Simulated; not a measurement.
# Se2CrCu, a composed functional: a self-consistent calculation at fixed positions

Program: an electronic-structure code (development build), plane waves with its own PAW datasets. The cell is strained, with displaced atoms. It was generated, and needn't be a real material.

## Input

Lengths are in Å, energies in eV and positions fractional. Keys for the starting density, mixing and convergence are left out.

```yaml
crystal:
  lattice:
    - [3.576208, -0.005175, 0.013512]
    - [-1.792586, 3.100724, -0.008837]
    - [-1.765865, 1.031079, 6.288714]
  atoms:
    - { symbol: Se, position: [0.24629, 0.730258, 0.781631] }
    - { symbol: Cr, position: [0.016442, 0.98683, 0.996224] }
    - { symbol: Cu, position: [0.141401, 0.873199, 0.432621] }
    - { symbol: Se, position: [0.721732, 0.243187, 0.213733] }
kpoints:
  mp_grid: { grid: [6, 6, 3], shift: [0.5, 0.0, 0.5] }
magnetization:
  spin_polarized: false
scf:
  occupations: { method: fermi_dirac, width: 0.1209 }
  lower_state_search: "off"
hamiltonian:
  pseudopotentials: { kind: paw }
  xc: { exchange: { slater: 0.73, rpw86: 0.27 }, correlation: pbesol }
basis:
  ecutwfc: 420
```

## Result

- Free energy: -20682.4605 eV per cell, -5170.6151 eV per atom (its zero depends on the PAW datasets)
- Energy extrapolated to zero smearing: -20682.3340 eV per cell
- Valence electrons: 65
- k-points at the start of the run: 54
- Spin: not polarised

Electrons near each atom are the smooth valence density's integral over a sphere (radii in Å: Se 1.40, Cr 1.40, Cu 1.40). The spheres may overlap, only waves up to 11 Å⁻¹ are summed, and the values aren't ionic charges.

| Atom | Electrons |
|---|---|
| Se 1 | 15.25 |
| Cr 2 | 13.63 |
| Cu 3 | 18.74 |
| Se 4 | 15.29 |

Long-wave Fourier components of the smooth valence density, as its integral over the cell times exp(-iG·r), in electrons:

| h k l | d, Å | Re | Im |
|---|---|---|---|
| 0 0 1 | 6.296 | 2.54 | -6.84 |
| 0 0 2 | 3.148 | -0.87 | 11.0 |
| 0 1 0 | 3.058 | 18.8 | 11.2 |
| 1 -1 -1 | 3.057 | 14.7 | 10.6 |
| 1 0 0 | 3.056 | 17.0 | -12.5 |
| 1 -1 0 | 2.953 | -13.9 | -16.4 |
| 0 1 1 | 2.943 | -16.8 | -14.6 |
| 1 0 -1 | 2.935 | -15.6 | 10.9 |
| 1 0 1 | 2.595 | 14.9 | 7.52 |
| 0 1 -1 | 2.592 | 14.7 | -3.12 |
| 1 -1 -2 | 2.584 | 15.7 | -9.91 |
| 1 -1 1 | 2.405 | -2.15 | 10.8 |
| 0 1 2 | 2.394 | -0.02 | 13.1 |
| 1 0 -2 | 2.386 | -0.62 | -14.3 |

This state isn't known to be the ground state.
